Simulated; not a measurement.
# FeS, PBE: a self-consistent calculation at fixed positions

Program: an electronic-structure code (development build), plane waves with its own PAW datasets. The cell is a known structure type with other elements put in, then strained and with its atoms displaced. It was generated, and needn't be a real material.

## Input

Lengths are in Å, energies in eV and positions fractional. Keys for the starting density, mixing and convergence are left out.

```yaml
crystal:
  lattice:
    - [0.067073, 2.722884, 2.769021]
    - [2.752388, -0.025639, 2.861733]
    - [2.669399, 2.732607, 0.05735]
  atoms:
    - { symbol: Fe, position: [0.088543, 0.97188, 0.043871] }
    - { symbol: S, position: [0.243437, 0.259998, 0.289992] }
kpoints:
  mp_grid: { grid: [6, 6, 6], shift: [0.0, 0.5, 0.5] }
magnetization:
  spin_polarized: false
scf:
  occupations: { method: fermi_dirac }
  lower_state_search: "off"
hamiltonian:
  pseudopotentials: { kind: paw }
  xc: pbe
basis:
  ecutwfc: 420
```

## Result

- Free energy: -5382.0528 eV per cell, -2691.0264 eV per atom (its zero depends on the PAW datasets)
- Energy extrapolated to zero smearing: -5381.9911 eV per cell
- Valence electrons: 22
- k-points at the start of the run: 108
- Spin: not polarised

Electrons near each atom are the smooth valence density's integral over a sphere (radii in Å: Fe 1.40, S 1.32). The spheres may overlap, only waves up to 11 Å⁻¹ are summed, and the values aren't ionic charges.

| Atom | Electrons |
|---|---|
| Fe 1 | 15.50 |
| S 2 | 5.36 |

Long-wave Fourier components of the smooth valence density, as the integral over the cell of the density times exp(-iG·r), in electrons:

| h k l | d, Å | Re | Im |
|---|---|---|---|
| 0 1 0 | 3.233 | 11.5 | -0.84 |
| 1 1 1 | 3.194 | 10.1 | -4.43 |
| 0 0 1 | 3.105 | 10.5 | -5.80 |
| 1 0 0 | 3.091 | 9.93 | -8.82 |
| 1 1 0 | 2.783 | 7.90 | -4.02 |
| 1 0 1 | 2.740 | 5.17 | -7.55 |
| 0 1 1 | 2.674 | 8.64 | -0.43 |
| 1 2 1 | 1.984 | 8.08 | -4.08 |
| 0 1 -1 | 1.965 | 8.13 | 3.75 |
| 2 1 1 | 1.941 | 3.53 | -7.83 |
| 1 -1 0 | 1.919 | 6.67 | -5.36 |
| 1 1 2 | 1.909 | 5.32 | -6.75 |
| 1 0 -1 | 1.878 | 8.18 | -2.03 |
| 1 2 0 | 1.703 | 6.91 | -1.26 |

This state isn't known to be the ground state. Spin polarisation was switched off, and a magnetic state may lie much lower.
